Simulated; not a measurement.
# Cu4S4, a composed functional: a self-consistent calculation at fixed positions

Program: an electronic-structure code (development build), plane waves with its own PAW datasets. The cell is a slab in vacuum. It was generated, and needn't be a real material.

## Input

Lengths are in Å, energies in eV and positions fractional. Keys for the starting density, mixing and convergence are left out.

```yaml
crystal:
  lattice:
    - [5.564793, 0.0, 0.0]
    - [0.143614, 5.558679, 0.0]
    - [0.0, 0.0, 21.22122036]
  atoms:
    - { symbol: Cu, position: [0.003844, 0.002279, 0.46763031], spin: 1.0 }
    - { symbol: Cu, position: [0.49812, 0.991636, 0.59628387], spin: 1.0 }
    - { symbol: Cu, position: [0.001777, 0.493084, 0.59945753], spin: 1.0 }
    - { symbol: Cu, position: [0.00071, 0.004814, 0.59800168], spin: 1.0 }
    - { symbol: S, position: [0.240056, 0.245111, 0.40083041] }
    - { symbol: S, position: [0.760606, 0.746947, 0.40054247] }
    - { symbol: S, position: [0.753475, 0.247284, 0.53411137] }
    - { symbol: S, position: [0.247695, 0.758897, 0.53595419] }
kpoints:
  mp_grid: { grid: [3, 3, 1], shift: [0.0, 0.5, 0.0] }
magnetization:
  spin_polarized: true
scf:
  occupations: { method: fermi_dirac }
hamiltonian:
  pseudopotentials: { kind: paw }
  xc: { exchange: r2scan, correlation: pbe }
efield:
  axis: 3
  dipole_correction: true
  amplitude: 0.228
basis:
  ecutwfc: 500
```

## Result

- Free energy: -30139.3050 eV per cell, -3767.4131 eV per atom (its zero depends on the PAW datasets)
- Energy extrapolated to zero smearing: -30139.2382 eV per cell
- Valence electrons: 100
- k-points at the start of the run: 5
- Spin: collinear
- Total spin moment of the cell: about 3.9 μB

Electrons near each atom are the smooth valence density's integral over a sphere (radii in Å: Cu 1.40, S 1.32). The spheres may overlap, only waves up to 11 Å⁻¹ are summed, and the values aren't ionic charges. The spin moments are the program's own, from other spheres that don't overlap.

| Atom | Electrons | Spin moment, μB |
|---|---|---|
| Cu 1 | 18.39 | 0.43 |
| Cu 2 | 18.22 | 0.06 |
| Cu 3 | 18.15 | 0.05 |
| Cu 4 | 18.40 | 0.06 |
| S 5 | 4.88 | 0.95 |
| S 6 | 4.86 | 1.01 |
| S 7 | 5.27 | 0.10 |
| S 8 | 5.30 | 0.09 |

Long-wave Fourier components of the smooth valence density, as its integral over the cell times exp(-iG·r), in electrons:

| h k l | d, Å | Re | Im |
|---|---|---|---|
| 0 0 1 | 21.221 | -85.8 | 24.4 |
| 0 0 2 | 10.611 | 49.4 | -39.0 |
| 0 0 3 | 7.074 | -5.34 | 38.1 |
| 1 0 0 | 5.563 | 35.4 | -0.91 |
| 0 1 0 | 5.559 | 35.0 | -0.63 |
| 1 0 1 | 5.381 | -31.1 | 7.29 |
| 1 0 -1 | 5.381 | -31.6 | -5.69 |
| 0 1 1 | 5.377 | -31.4 | 6.84 |
| 0 1 -1 | 5.377 | -31.6 | -5.72 |
| 0 0 4 | 5.305 | -29.7 | -21.9 |
| 1 0 2 | 4.927 | 20.6 | -9.60 |
| 1 0 -2 | 4.927 | 21.3 | 8.59 |
| 0 1 2 | 4.924 | 22.0 | -9.57 |
| 0 1 -2 | 4.924 | 22.4 | 8.81 |

This state isn't known to be the ground state.
